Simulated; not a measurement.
# Te12Cr4Ge4, r2SCAN +U: a self-consistent calculation at fixed positions

Program: an electronic-structure code (development build), plane waves with its own PAW datasets. The cell is strained, with displaced atoms. It was generated, and needn't be a real material.

## Input

Lengths are in Å, energies in eV and positions fractional. Keys for the starting density, mixing and convergence are left out.

```yaml
crystal:
  lattice:
    - [10.567377, 5.826209, 0.021784]
    - [-3.721314, 6.170635, 0.092153]
    - [-3.6571, 2.20045, 6.881819]
  atoms:
    - { symbol: Te, position: [0.446528, 0.274774, 0.743348] }
    - { symbol: Te, position: [0.959518, 0.759334, 0.750242] }
    - { symbol: Te, position: [0.14259, 0.298892, 0.753964] }
    - { symbol: Te, position: [0.646544, 0.808036, 0.741565] }
    - { symbol: Te, position: [0.272856, 0.810004, 0.747757] }
    - { symbol: Te, position: [0.775825, 0.297609, 0.753886] }
    - { symbol: Te, position: [0.042408, 0.234719, 0.245209] }
    - { symbol: Te, position: [0.542345, 0.73917, 0.250593] }
    - { symbol: Te, position: [0.355922, 0.190107, 0.259841] }
    - { symbol: Te, position: [0.86084, 0.712672, 0.248505] }
    - { symbol: Te, position: [0.224685, 0.683148, 0.265214] }
    - { symbol: Te, position: [0.726376, 0.185687, 0.259935] }
    - { symbol: Cr, position: [0.168153, 0.504733, 0.991533] }
    - { symbol: Cr, position: [0.671083, 0.011025, 0.995504] }
    - { symbol: Cr, position: [0.330143, 0.994191, 0.009922] }
    - { symbol: Cr, position: [0.83881, 0.493472, 0.014993] }
    - { symbol: Ge, position: [0.028463, 0.904188, 0.183202] }
    - { symbol: Ge, position: [0.526747, 0.416224, 0.170658] }
    - { symbol: Ge, position: [0.473375, 0.589716, 0.825149] }
    - { symbol: Ge, position: [0.963202, 0.080403, 0.827903] }
kpoints:
  mp_grid: { grid: [2, 3, 3], shift: [0.5, 0.5, 0.5] }
magnetization:
  spin_polarized: false
scf:
  occupations: { method: cold, width: 0.0838 }
  lower_state_search: "off"
hamiltonian:
  pseudopotentials: { kind: paw }
  xc: r2scan
  hubbard:
    projectors: all-electron-ortho-atomic
    sites: [{ species: Cr, l: d, u: 2.41, j: 0.89 }]
basis:
  ecutwfc: 500
```

## Result

- Free energy: -114669.9601 eV per cell, -5733.4980 eV per atom (its zero depends on the PAW datasets)
- Energy extrapolated to zero smearing: -114669.9601 eV per cell
- Valence electrons: 304
- k-points at the start of the run: 9
- Spin: not polarised

Electrons near each atom are the smooth valence density's integral over a sphere (radii in Å: Te 1.40, Cr 1.40, Ge 1.40). The spheres may overlap, only waves up to 11 Å⁻¹ are summed, and the values aren't ionic charges.

| Atom | Electrons |
|---|---|
| Te 1 | 14.07 |
| Te 2 | 14.08 |
| Te 3 | 14.09 |
| Te 4 | 14.09 |
| Te 5 | 14.06 |
| Te 6 | 14.12 |
| Te 7 | 14.10 |
| Te 8 | 14.07 |
| Te 9 | 14.09 |
| Te 10 | 14.17 |
| Te 11 | 14.05 |
| Te 12 | 14.06 |
| Cr 13 | 12.97 |
| Cr 14 | 12.95 |
| Cr 15 | 12.95 |
| Cr 16 | 12.94 |
| Ge 17 | 13.10 |
| Ge 18 | 12.97 |
| Ge 19 | 13.00 |
| Ge 20 | 13.00 |

Eigenvalues of the Hubbard occupation matrices (for one spin):

- Cr 13 3d: 0.12 0.23 0.43 0.75 0.94
- Cr 14 3d: 0.12 0.21 0.46 0.73 0.96
- Cr 15 3d: 0.11 0.22 0.44 0.75 0.95
- Cr 16 3d: 0.11 0.22 0.41 0.79 0.94

Long-wave Fourier components of the smooth valence density, as the integral over the cell of the density times exp(-iG·r), in electrons:

| h k l | d, Å | Re | Im |
|---|---|---|---|
| 1 0 0 | 11.582 | 2.13 | -0.84 |
| 0 0 1 | 6.838 | 70.5 | -1.10 |
| 1 0 -1 | 6.770 | 1.89 | 1.57 |
| 0 1 1 | 6.440 | 0.17 | -2.59 |
| 0 1 0 | 6.302 | 2.33 | 0.94 |
| 1 -1 -1 | 6.048 | 6.85 | 0.10 |
| 2 0 0 | 5.791 | 2.88 | 3.21 |
| 1 1 0 | 5.789 | 9.56 | 4.62 |
| 1 -1 0 | 5.313 | 7.09 | 2.84 |
| 1 1 1 | 5.286 | 3.66 | -0.21 |
| 1 0 1 | 5.280 | 2.62 | 0.81 |
| 2 0 -1 | 5.188 | 3.65 | 3.30 |
| 2 -1 -1 | 4.690 | -0.86 | 3.40 |
| 2 1 0 | 4.499 | -2.55 | 4.51 |

This state isn't known to be the ground state. Spin polarisation was switched off, and a magnetic state may lie much lower.
